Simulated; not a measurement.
# NdMn2Sb2, r2SCAN: a self-consistent calculation at fixed positions

Program: an electronic-structure code (development build), plane waves with its own PAW datasets. The cell is a known structure type with other elements put in, at an estimated volume. It was generated, and needn't be a real material.

## Input

Lengths are in Å, energies in eV and positions fractional. Keys for the starting density, mixing and convergence are left out.

```yaml
crystal:
  lattice:
    - [4.59376213, 0.0, 0.0]
    - [-2.29688057, 3.97831728, 0.0]
    - [0.0, 0.0, 7.55705307]
  atoms:
    - { symbol: Nd, position: [0.0, 0.0, 0.0], spin: 3.0 }
    - { symbol: Mn, position: [0.3333, 0.6667, 0.62], spin: -4.5 }
    - { symbol: Mn, position: [0.6667, 0.3333, 0.38], spin: 4.5 }
    - { symbol: Sb, position: [0.3333, 0.6667, 0.26] }
    - { symbol: Sb, position: [0.6667, 0.3333, 0.74] }
kpoints:
  mp_grid: { grid: [5, 5, 3], shift: [0.0, 0.0, 0.5] }
magnetization:
  spin_polarized: true
scf:
  occupations: { method: fermi_dirac, width: 0.0268 }
hamiltonian:
  pseudopotentials: { kind: paw }
  xc: r2scan
basis:
  ecutwfc: 500
```

## Result

- Free energy: -28154.9656 eV per cell, -5630.9931 eV per atom (its zero depends on the PAW datasets)
- Energy extrapolated to zero smearing: -28154.9598 eV per cell
- Valence electrons: 74
- k-points at the start of the run: 38 (the crystal's symmetry wasn't imposed)
- Spin: collinear
- Total spin moment of the cell: about 3.7 μB

Electrons near each atom are the smooth valence density's integral over a sphere (radii in Å: Nd 1.40, Mn 1.40, Sb 1.40). The spheres may overlap, only waves up to 11 Å⁻¹ are summed, and the values aren't ionic charges. The spin moments are the program's own, from other spheres that don't overlap.

| Atom | Electrons | Spin moment, μB |
|---|---|---|
| Nd 1 | 11.54 | 3.59 |
| Mn 2 | 13.95 | -4.22 |
| Mn 3 | 13.95 | 4.22 |
| Sb 4 | 13.32 | -0.03 |
| Sb 5 | 13.32 | -0.01 |

Long-wave Fourier components of the smooth valence density, as its integral over the cell times exp(-iG·r), in electrons:

| h k l | d, Å | Re | Im |
|---|---|---|---|
| 0 0 1 | 7.557 | -9.98 | 0.01 |
| 0 1 0 | 3.978 | -14.0 | 0.01 |
| 1 0 0 | 3.978 | -14.0 | -0.01 |
| 1 -1 0 | 3.978 | -14.0 | 0.00 |
| 0 0 2 | 3.779 | -11.1 | 0.01 |
| 0 1 1 | 3.520 | 20.8 | 0.00 |
| 0 1 -1 | 3.520 | 12.5 | 0.00 |
| 1 0 1 | 3.520 | 12.5 | -0.01 |
| 1 0 -1 | 3.520 | 20.8 | -0.01 |
| 1 -1 1 | 3.520 | 20.8 | 0.00 |
| 1 -1 -1 | 3.520 | 12.5 | 0.00 |
| 0 1 2 | 2.740 | 28.5 | -0.01 |
| 0 1 -2 | 2.740 | -1.58 | 0.00 |
| 1 0 2 | 2.740 | -1.58 | -0.01 |

This state isn't known to be the ground state. An open f shell has many self-consistent states, and a run often ends in a higher one.
